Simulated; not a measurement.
# Hg2Ti2H5, PBE: a self-consistent calculation at fixed positions

Program: an electronic-structure code (development build), plane waves with its own PAW datasets. The cell is a known structure type with other elements put in, at an estimated volume. It was generated, and needn't be a real material.

## Input

Lengths are in Å, energies in eV and positions fractional. Keys for the starting density, mixing and convergence are left out.

```yaml
crystal:
  lattice:
    - [0.0, 3.466858, 0.0]
    - [5.138554, -1.733429, 0.0]
    - [1.134597, 0.0, -6.238341]
  atoms:
    - { symbol: Hg, position: [0.59851, 0.19702, 0.15188] }
    - { symbol: Hg, position: [0.40149, 0.80298, 0.84812] }
    - { symbol: Ti, position: [0.85249, 0.70498, 0.41151] }
    - { symbol: Ti, position: [0.14751, 0.29502, 0.58849] }
    - { symbol: H, position: [0.678, 0.356, 0.5203] }
    - { symbol: H, position: [0.322, 0.644, 0.4797] }
    - { symbol: H, position: [0.0, 0.0, 0.5] }
    - { symbol: H, position: [0.8762, 0.7524, 0.1633] }
    - { symbol: H, position: [0.1238, 0.2476, 0.8367] }
kpoints:
  mp_grid: { grid: [6, 4, 3], shift: [0.5, 0.5, 0.5] }
magnetization:
  spin_polarized: false
scf:
  occupations: { method: fermi_dirac, width: 0.0908 }
  lower_state_search: "off"
hamiltonian:
  pseudopotentials: { kind: paw }
  xc: pbe
total_charge: 1
basis:
  ecutwfc: 420
```

## Result

- Free energy: -32714.0014 eV per cell, -3634.8890 eV per atom (its zero depends on the PAW datasets)
- Energy extrapolated to zero smearing: -32713.9367 eV per cell
- Valence electrons: 68
- k-points at the start of the run: 36
- Spin: not polarised

Electrons near each atom are the smooth valence density's integral over a sphere (radii in Å: Hg 1.40, Ti 1.40, H 0.66). The spheres may overlap, only waves up to 11 Å⁻¹ are summed, and the values aren't ionic charges.

| Atom | Electrons |
|---|---|
| Hg 1 | 18.36 |
| Hg 2 | 18.36 |
| Ti 3 | 11.15 |
| Ti 4 | 11.15 |
| H 5 | 0.76 |
| H 6 | 0.76 |
| H 7 | 0.76 |
| H 8 | 0.71 |
| H 9 | 0.71 |

Long-wave Fourier components of the smooth valence density, as its integral over the cell times exp(-iG·r), in electrons:

| h k l | d, Å | Re | Im |
|---|---|---|---|
| 0 0 1 | 6.238 | 1.05 | 0.00 |
| 0 1 0 | 5.056 | 5.28 | 0.00 |
| 0 1 1 | 4.324 | -2.87 | 0.00 |
| 0 1 -1 | 3.623 | 21.7 | 0.00 |
| 1 0 0 | 3.279 | -11.3 | 0.00 |
| 1 -1 0 | 3.279 | -11.3 | 0.00 |
| 0 0 2 | 3.119 | -0.52 | 0.00 |
| 1 0 1 | 2.975 | -0.05 | 0.00 |
| 1 -1 -1 | 2.975 | -0.05 | 0.00 |
| 0 1 2 | 2.896 | -37.2 | 0.00 |
| 1 0 -1 | 2.836 | -35.6 | 0.00 |
| 1 -1 1 | 2.836 | -35.6 | 0.00 |
| 0 2 0 | 2.528 | -28.0 | 0.00 |
| 0 2 1 | 2.504 | -16.1 | 0.00 |

This state isn't known to be the ground state.
